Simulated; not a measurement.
# SiF3, r2SCANh: a self-consistent calculation at fixed positions

Program: an electronic-structure code (development build), plane waves with its own PAW datasets. The system is an isolated atom, molecule or cluster in a periodic box.

## Input

Lengths are in Å, energies in eV and positions fractional. Keys for the starting density, mixing and convergence are left out.

```yaml
crystal:
  lattice:
    - [9.853065, 0.0, 0.0]
    - [0.0, 10.98222, 0.0]
    - [0.0, 0.0, 10.778569]
  atoms:
    - { symbol: Si, position: [0.442414636, 0.467945736, 0.461067208], spin: 1.0 }
    - { symbol: F, position: [0.557585364, 0.391585566, 0.381384053], spin: 0.0 }
    - { symbol: F, position: [0.468220148, 0.608414434, 0.446653351], spin: 0.0 }
    - { symbol: F, position: [0.464114111, 0.423182566, 0.618615947], spin: 0.0 }
kpoints:
  mp_grid: { grid: [1, 1, 1], shift: [0, 0, 0] }
magnetization:
  spin_polarized: true
scf:
  occupations: { method: gaussian, width: 0.1461 }
hamiltonian:
  pseudopotentials: { kind: paw }
  xc: r2scanh
basis:
  ecutwfc: 500
```

## Result

- Free energy: -3068.9555 eV per cell, -767.2389 eV per atom (its zero depends on the PAW datasets)
- Valence electrons: 25
- k-points at the start of the run: 1
- Spin: collinear
- Total spin moment of the cell: about 1.0 μB

Electrons near each atom are the smooth valence density's integral over a sphere (radii in Å: Si 1.40, F 0.96). The spheres may overlap, only waves up to 11 Å⁻¹ are summed, and the values aren't ionic charges. The spin moments are the program's own, from other spheres that don't overlap.

| Atom | Electrons | Spin moment, μB |
|---|---|---|
| Si 1 | 5.61 | 0.10 |
| F 2 | 6.77 | 0.06 |
| F 3 | 6.82 | 0.06 |
| F 4 | 6.71 | 0.08 |

Long-wave Fourier components of the smooth valence density, as its integral over the cell times exp(-iG·r), in electrons:

| h k l | d, Å | Re | Im |
|---|---|---|---|
| 0 1 0 | 10.982 | -20.2 | -3.95 |
| 0 0 1 | 10.779 | -19.9 | -3.02 |
| 1 0 0 | 9.853 | -23.0 | -1.56 |
| 0 1 1 | 7.693 | 16.6 | 3.89 |
| 0 1 -1 | 7.693 | 15.5 | 0.14 |
| 1 1 0 | 7.334 | 20.1 | 4.96 |
| 1 -1 0 | 7.334 | 17.1 | -1.96 |
| 1 0 1 | 7.272 | 20.4 | 4.18 |
| 1 0 -1 | 7.272 | 16.4 | -1.01 |
| 1 1 1 | 6.064 | -18.3 | -6.43 |
| 1 1 -1 | 6.064 | -13.7 | 0.15 |
| 1 -1 1 | 6.064 | -14.6 | 0.40 |
| 1 -1 -1 | 6.064 | -12.6 | 0.07 |
| 0 2 0 | 5.491 | 8.54 | 6.42 |

This state isn't known to be the ground state.
